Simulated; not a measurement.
# PCuGa3, r2SCANh: a self-consistent calculation at fixed positions

Program: an electronic-structure code (development build), plane waves with its own PAW datasets. The cell is a known structure type with other elements put in, then strained and with its atoms displaced. It was generated, and needn't be a real material.

## Input

Lengths are in Å, energies in eV and positions fractional. Keys for the starting density, mixing and convergence are left out.

```yaml
crystal:
  lattice:
    - [0.070572, 3.988844, -0.030952]
    - [3.887459, 0.070572, -0.043086]
    - [2.033089, 2.068553, -5.30723]
  atoms:
    - { symbol: P, position: [0.179083, 0.144006, 0.745491] }
    - { symbol: Cu, position: [0.456383, 0.487048, 0.950991], spin: 1.0 }
    - { symbol: Ga, position: [0.914373, 0.42743, 0.243819] }
    - { symbol: Ga, position: [0.38311, 0.851771, 0.245071] }
    - { symbol: Ga, position: [0.685604, 0.757131, 0.521574] }
kpoints:
  mp_grid: { grid: [3, 3, 2], shift: [0, 0, 0] }
magnetization:
  spin_polarized: true
scf:
  occupations: { method: fermi_dirac }
hamiltonian:
  pseudopotentials: { kind: paw }
  xc: r2scanh
basis:
  ecutwfc: 500
```

## Result

The hybrid ran on the mesh above. Its free energy and density were then corrected to a 5×5×4 mesh, by adding the change that an r2SCAN run showed between the two meshes.

- Free energy: -18756.4641 eV per cell, -3751.2928 eV per atom (its zero depends on the PAW datasets)
- Valence electrons: 63
- k-points at the start of the run: 10
- Spin: collinear, with every site's spin moment under 0.01 μB

Electrons near each atom are the smooth valence density's integral over a sphere (radii in Å: P 1.39, Cu 1.40, Ga 1.40). The spheres may overlap, only waves up to 11 Å⁻¹ are summed, and the values aren't ionic charges.

| Atom | Electrons |
|---|---|
| P 1 | 4.11 |
| Cu 2 | 18.82 |
| Ga 3 | 12.30 |
| Ga 4 | 12.27 |
| Ga 5 | 12.40 |

Long-wave Fourier components of the smooth valence density, as its integral over the cell times exp(-iG·r), in electrons:

| h k l | d, Å | Re | Im |
|---|---|---|---|
| 0 0 1 | 5.269 | 5.92 | -12.2 |
| 1 0 1 | 3.747 | -9.80 | -18.5 |
| 1 0 0 | 3.711 | -16.9 | 1.08 |
| 0 1 1 | 3.670 | -11.0 | -11.2 |
| 0 1 0 | 3.621 | -16.7 | 10.4 |
| 1 1 1 | 2.833 | 4.87 | 13.5 |
| 1 -1 0 | 2.734 | 5.77 | 7.13 |
| 1 0 2 | 2.655 | -11.4 | -0.09 |
| 0 0 2 | 2.634 | 1.24 | 4.43 |
| 0 1 2 | 2.633 | -6.06 | -2.62 |
| 1 0 -1 | 2.617 | -8.95 | -6.32 |
| 0 1 -1 | 2.579 | -16.5 | -8.39 |
| 1 1 2 | 2.522 | 2.42 | 26.4 |
| 1 1 0 | 2.469 | 0.70 | -13.8 |

This state isn't known to be the ground state.
